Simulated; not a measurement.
# Fe4Sb8, r2SCAN: a self-consistent calculation at fixed positions

Program: an electronic-structure code (development build), plane waves with its own PAW datasets. The cell is a slab in vacuum. It was generated, and needn't be a real material.

## Input

Lengths are in Å, energies in eV and positions fractional. Keys for the starting density, mixing and convergence are left out.

```yaml
crystal:
  lattice:
    - [6.687494, 0.0, 0.0]
    - [0.097747, -6.033457, 0.0]
    - [0.0, 0.0, 14.187641]
  atoms:
    - { symbol: Fe, position: [0.997709, 0.979004, 0.179324] }
    - { symbol: Fe, position: [0.996654, 0.969271, 0.400011] }
    - { symbol: Fe, position: [0.508607, 0.464458, 0.056585] }
    - { symbol: Fe, position: [0.491672, 0.480632, 0.293377] }
    - { symbol: Sb, position: [0.354418, 0.171839, 0.164259] }
    - { symbol: Sb, position: [0.356477, 0.141267, 0.399762] }
    - { symbol: Sb, position: [0.639441, 0.789227, 0.172944] }
    - { symbol: Sb, position: [0.65588, 0.771439, 0.398836] }
    - { symbol: Sb, position: [0.131968, 0.687986, 0.059202] }
    - { symbol: Sb, position: [0.162774, 0.647456, 0.283837] }
    - { symbol: Sb, position: [0.875465, 0.310706, 0.059619] }
    - { symbol: Sb, position: [0.874915, 0.302863, 0.277517] }
kpoints:
  mp_grid: { grid: [3, 3, 1], shift: [0.0, 0.0, 0.0] }
magnetization:
  spin_polarized: false
scf:
  occupations: { method: fermi_dirac, width: 0.1457 }
  lower_state_search: "off"
hamiltonian:
  pseudopotentials: { kind: paw }
  xc: r2scan
basis:
  ecutwfc: 500
```

## Result

- Free energy: -69927.1998 eV per cell, -5827.2667 eV per atom (its zero depends on the PAW datasets)
- Energy extrapolated to zero smearing: -69926.6674 eV per cell
- Valence electrons: 184
- k-points at the start of the run: 5
- Spin: not polarised

Electrons near each atom are the smooth valence density's integral over a sphere (radii in Å: Fe 1.40, Sb 1.40). The spheres may overlap, only waves up to 11 Å⁻¹ are summed, and the values aren't ionic charges.

| Atom | Electrons |
|---|---|
| Fe 1 | 15.73 |
| Fe 2 | 15.35 |
| Fe 3 | 15.37 |
| Fe 4 | 15.76 |
| Sb 5 | 13.09 |
| Sb 6 | 13.01 |
| Sb 7 | 13.07 |
| Sb 8 | 13.07 |
| Sb 9 | 13.04 |
| Sb 10 | 13.16 |
| Sb 11 | 13.06 |
| Sb 12 | 13.13 |

Long-wave Fourier components of the smooth valence density, as its integral over the cell times exp(-iG·r), in electrons:

| h k l | d, Å | Re | Im |
|---|---|---|---|
| 0 0 1 | 14.188 | 16.8 | -126 |
| 0 0 2 | 7.094 | -17.4 | -4.81 |
| 1 0 0 | 6.687 | 2.45 | -1.52 |
| 1 0 1 | 6.048 | 1.23 | -1.53 |
| 1 0 -1 | 6.048 | 4.39 | 1.74 |
| 0 1 0 | 6.034 | -2.46 | 1.69 |
| 0 1 1 | 5.552 | -22.6 | -7.30 |
| 0 1 -1 | 5.552 | -25.7 | -5.01 |
| 1 0 2 | 4.866 | -0.52 | -0.67 |
| 1 0 -2 | 4.866 | -1.61 | 3.68 |
| 0 0 3 | 4.729 | 14.9 | -35.6 |
| 0 1 2 | 4.596 | -5.50 | 6.79 |
| 0 1 -2 | 4.596 | 3.65 | -7.23 |
| 1 1 0 | 4.516 | 28.9 | 1.41 |

This state isn't known to be the ground state.
